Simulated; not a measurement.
# Ca4O8W2, r2SCAN: a self-consistent calculation at fixed positions

Program: an electronic-structure code (development build), plane waves with its own PAW datasets. The cell is a known structure type with other elements put in, at an estimated volume. It was generated, and needn't be a real material.

## Input

Lengths are in Å, energies in eV and positions fractional. Keys for the starting density, mixing and convergence are left out.

```yaml
crystal:
  lattice:
    - [5.40216, 3.297904, 0.0]
    - [5.40216, -3.297904, 0.0]
    - [0.055999, 0.0, -5.532038]
  atoms:
    - { symbol: Ca, position: [0.652, 0.946, 0.754] }
    - { symbol: Ca, position: [0.054, 0.348, 0.746] }
    - { symbol: Ca, position: [0.348, 0.054, 0.246] }
    - { symbol: Ca, position: [0.946, 0.652, 0.254] }
    - { symbol: O, position: [0.2683, 0.9843, 0.8779] }
    - { symbol: O, position: [0.0157, 0.7317, 0.6221] }
    - { symbol: O, position: [0.7317, 0.0157, 0.1221] }
    - { symbol: O, position: [0.9843, 0.2683, 0.3779] }
    - { symbol: W, position: [0.32837, 0.67163, 0.75] }
    - { symbol: W, position: [0.67163, 0.32837, 0.25] }
    - { symbol: O, position: [0.4929, 0.2925, 0.5585] }
    - { symbol: O, position: [0.7075, 0.5071, 0.9415] }
    - { symbol: O, position: [0.5071, 0.7075, 0.4415] }
    - { symbol: O, position: [0.2925, 0.4929, 0.0585] }
kpoints:
  mp_grid: { grid: [3, 3, 3], shift: [0.5, 0.5, 0.5] }
magnetization:
  spin_polarized: false
scf:
  occupations: { method: fermi_dirac }
  lower_state_search: "off"
hamiltonian:
  pseudopotentials: { kind: paw }
  xc: r2scan
basis:
  ecutwfc: 500
```

## Result

- Free energy: -32642.3455 eV per cell, -2331.5961 eV per atom (its zero depends on the PAW datasets)
- Energy extrapolated to zero smearing: -32642.1362 eV per cell
- Valence electrons: 116
- k-points at the start of the run: 10
- Spin: not polarised

Electrons near each atom are the smooth valence density's integral over a sphere (radii in Å: Ca 1.40, O 0.95, W 1.40). The spheres may overlap, only waves up to 11 Å⁻¹ are summed, and the values aren't ionic charges.

| Atom | Electrons |
|---|---|
| Ca 1 | 8.73 |
| Ca 2 | 8.73 |
| Ca 3 | 8.73 |
| Ca 4 | 8.73 |
| O 5 | 5.78 |
| O 6 | 5.78 |
| O 7 | 5.78 |
| O 8 | 5.78 |
| W 9 | 12.48 |
| W 10 | 12.48 |
| O 11 | 5.67 |
| O 12 | 5.67 |
| O 13 | 5.67 |
| O 14 | 5.67 |

Long-wave Fourier components of the smooth valence density, as its integral over the cell times exp(-iG·r), in electrons:

| h k l | d, Å | Re | Im |
|---|---|---|---|
| 0 1 0 | 5.630 | -8.99 | 0.00 |
| 1 0 0 | 5.630 | -8.99 | 0.00 |
| 1 1 0 | 5.402 | 0.62 | 0.00 |
| 0 1 1 | 3.956 | -12.3 | 0.00 |
| 1 0 1 | 3.956 | 12.3 | 0.00 |
| 0 1 -1 | 3.935 | 15.8 | 0.00 |
| 1 0 -1 | 3.935 | -15.8 | 0.00 |
| 1 -1 0 | 3.298 | -13.7 | 0.00 |
| 1 2 0 | 3.161 | -20.5 | 0.00 |
| 2 1 0 | 3.161 | -20.5 | 0.00 |
| 1 -1 1 | 2.833 | -14.1 | 0.00 |
| 1 -1 -1 | 2.833 | 14.1 | 0.00 |
| 0 2 0 | 2.815 | -1.38 | 0.00 |
| 2 0 0 | 2.815 | -1.38 | 0.00 |

This state isn't known to be the ground state.
